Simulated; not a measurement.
# Ca8Au8Bi8, r2SCAN: a self-consistent calculation at fixed positions

Program: an electronic-structure code (development build), plane waves with its own PAW datasets. The cell is a crystal's, with a point defect. It was generated, and needn't be a real material.

## Input

Lengths are in Å, energies in eV and positions fractional. Keys for the starting density, mixing and convergence are left out.

```yaml
crystal:
  lattice:
    - [-3.262822, 6.890147, 3.536644]
    - [6.580269, 0.122476, 6.882962]
    - [6.461785, 6.737738, 0.24096]
  atoms:
    - { symbol: Ca, position: [0.004312, 0.987648, 0.992586] }
    - { symbol: Ca, position: [0.008851, 0.01484, 0.489155] }
    - { symbol: Ca, position: [0.989858, 0.502018, 0.007741] }
    - { symbol: Ca, position: [0.004085, 0.501326, 0.482825] }
    - { symbol: Ca, position: [0.504608, 0.73033, 0.026357] }
    - { symbol: Ca, position: [0.513378, 0.762403, 0.492968] }
    - { symbol: Ca, position: [0.498399, 0.250396, 0.994874] }
    - { symbol: Ca, position: [0.512116, 0.236985, 0.4988] }
    - { symbol: Au, position: [0.106109, 0.193549, 0.131706] }
    - { symbol: Au, position: [0.132478, 0.201571, 0.602923] }
    - { symbol: Au, position: [0.120067, 0.685847, 0.123903] }
    - { symbol: Au, position: [0.125706, 0.672521, 0.632607] }
    - { symbol: Au, position: [0.628087, 0.930062, 0.143823] }
    - { symbol: Bi, position: [0.617485, 0.938992, 0.626737] }
    - { symbol: Au, position: [0.64814, 0.452297, 0.111706] }
    - { symbol: Au, position: [0.611185, 0.431437, 0.629305] }
    - { symbol: Bi, position: [0.261021, 0.365675, 0.267372] }
    - { symbol: Bi, position: [0.259664, 0.375429, 0.733103] }
    - { symbol: Bi, position: [0.254939, 0.882258, 0.252817] }
    - { symbol: Bi, position: [0.246713, 0.875459, 0.741165] }
    - { symbol: Au, position: [0.739148, 0.124523, 0.241243] }
    - { symbol: Bi, position: [0.759314, 0.123852, 0.754733] }
    - { symbol: Bi, position: [0.745275, 0.624597, 0.26105] }
    - { symbol: Bi, position: [0.752694, 0.621219, 0.758197] }
kpoints:
  mp_grid: { grid: [3, 3, 3], shift: [0.5, 0.5, 0.0] }
magnetization:
  spin_polarized: false
scf:
  occupations: { method: gaussian, width: 0.0167 }
  lower_state_search: "off"
hamiltonian:
  pseudopotentials: { kind: paw }
  xc: r2scan
basis:
  ecutwfc: 500
```

## Result

- Free energy: -219182.2830 eV per cell, -9132.5951 eV per atom (its zero depends on the PAW datasets)
- Energy extrapolated to zero smearing: -219182.2824 eV per cell
- Valence electrons: 352
- k-points at the start of the run: 14
- Spin: not polarised

Electrons near each atom are the smooth valence density's integral over a sphere (radii in Å: Ca 1.40, Au 1.40, Bi 1.40). The spheres may overlap, only waves up to 11 Å⁻¹ are summed, and the values aren't ionic charges.

| Atom | Electrons |
|---|---|
| Ca 1 | 8.52 |
| Ca 2 | 8.58 |
| Ca 3 | 8.60 |
| Ca 4 | 8.58 |
| Ca 5 | 8.57 |
| Ca 6 | 8.64 |
| Ca 7 | 8.51 |
| Ca 8 | 8.61 |
| Au 9 | 17.96 |
| Au 10 | 18.15 |
| Au 11 | 18.02 |
| Au 12 | 18.00 |
| Au 13 | 18.06 |
| Bi 14 | 13.20 |
| Au 15 | 18.09 |
| Au 16 | 18.05 |
| Bi 17 | 13.07 |
| Bi 18 | 12.98 |
| Bi 19 | 12.96 |
| Bi 20 | 13.02 |
| Au 21 | 17.86 |
| Bi 22 | 12.99 |
| Bi 23 | 13.03 |
| Bi 24 | 13.01 |

Long-wave Fourier components of the smooth valence density, as the integral over the cell of the density times exp(-iG·r), in electrons:

| h k l | d, Å | Re | Im |
|---|---|---|---|
| 0 1 0 | 8.120 | -4.14 | -5.77 |
| 0 1 1 | 7.955 | 0.07 | -2.64 |
| 1 0 0 | 7.832 | 2.38 | 4.06 |
| 0 0 1 | 7.514 | -1.31 | -12.1 |
| 1 0 1 | 6.777 | 10.8 | 12.1 |
| 1 1 1 | 6.375 | 1.45 | 3.91 |
| 1 -1 0 | 6.116 | -1.33 | 0.04 |
| 1 1 0 | 5.255 | 2.02 | -0.24 |
| 1 -1 -1 | 5.025 | -12.4 | -6.58 |
| 0 2 1 | 4.755 | -0.31 | -1.91 |
| 1 0 -1 | 4.650 | -7.76 | 10.5 |
| 1 1 2 | 4.545 | -3.42 | -12.6 |
| 1 -1 1 | 4.505 | 6.81 | 1.09 |
| 0 1 -1 | 4.474 | 0.20 | 15.5 |

This state isn't known to be the ground state.
